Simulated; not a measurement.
# Tl2Sb4Ga2, PBE: a self-consistent calculation at fixed positions

Program: an electronic-structure code (development build), plane waves with its own PAW datasets. The cell is a known structure type with other elements put in, then strained and with its atoms displaced. It was generated, and needn't be a real material.

## Input

Lengths are in Å, energies in eV and positions fractional. Keys for the starting density, mixing and convergence are left out.

```yaml
crystal:
  lattice:
    - [-0.198152, 6.434202, -0.106097]
    - [6.339753, -0.198152, 0.058012]
    - [3.015722, 3.218756, -6.155825]
  atoms:
    - { symbol: Tl, position: [0.002741, 0.005369, 0.00851] }
    - { symbol: Tl, position: [0.753539, 0.219329, 0.522123] }
    - { symbol: Sb, position: [0.377175, 0.371307, 0.782753] }
    - { symbol: Sb, position: [0.634315, 0.102283, 0.229769] }
    - { symbol: Sb, position: [0.904868, 0.891575, 0.751417] }
    - { symbol: Sb, position: [0.117989, 0.610418, 0.260781] }
    - { symbol: Ga, position: [0.507001, 0.472223, 0.996328] }
    - { symbol: Ga, position: [0.270296, 0.772035, 0.509988] }
kpoints:
  mp_grid: { grid: [3, 3, 3], shift: [0.5, 0.5, 0.5] }
magnetization:
  spin_polarized: false
scf:
  occupations: { method: fermi_dirac }
  lower_state_search: "off"
hamiltonian:
  pseudopotentials: { kind: paw }
  xc: pbe
basis:
  ecutwfc: 420
```

## Result

- Free energy: -56389.7928 eV per cell, -7048.7241 eV per atom (its zero depends on the PAW datasets)
- Energy extrapolated to zero smearing: -56389.7746 eV per cell
- Valence electrons: 112
- k-points at the start of the run: 14
- Spin: not polarised

Electrons near each atom are the smooth valence density's integral over a sphere (radii in Å: Tl 1.40, Sb 1.40, Ga 1.40). The spheres may overlap, only waves up to 11 Å⁻¹ are summed, and the values aren't ionic charges.

| Atom | Electrons |
|---|---|
| Tl 1 | 11.64 |
| Tl 2 | 11.45 |
| Sb 3 | 13.28 |
| Sb 4 | 13.31 |
| Sb 5 | 13.25 |
| Sb 6 | 13.11 |
| Ga 7 | 12.03 |
| Ga 8 | 11.97 |

Long-wave Fourier components of the smooth valence density, as its integral over the cell times exp(-iG·r), in electrons:

| h k l | d, Å | Re | Im |
|---|---|---|---|
| 0 0 1 | 6.129 | 3.60 | 1.75 |
| 1 0 1 | 5.765 | -1.50 | 0.89 |
| 0 1 0 | 5.663 | 4.35 | -2.04 |
| 1 0 0 | 5.615 | 0.20 | -1.27 |
| 0 1 1 | 5.587 | -1.77 | -6.15 |
| 1 -1 0 | 4.654 | 0.14 | 1.22 |
| 1 1 1 | 4.376 | 0.83 | 12.5 |
| 1 -1 1 | 3.771 | 42.0 | 35.8 |
| 1 -1 -1 | 3.645 | 34.0 | -42.0 |
| 1 1 2 | 3.579 | 31.3 | -42.9 |
| 1 1 0 | 3.544 | 35.9 | 39.4 |
| 1 0 2 | 3.498 | 1.00 | -2.70 |
| 0 1 -1 | 3.459 | -6.04 | -6.81 |
| 0 1 2 | 3.407 | -0.97 | -7.42 |

This state isn't known to be the ground state.
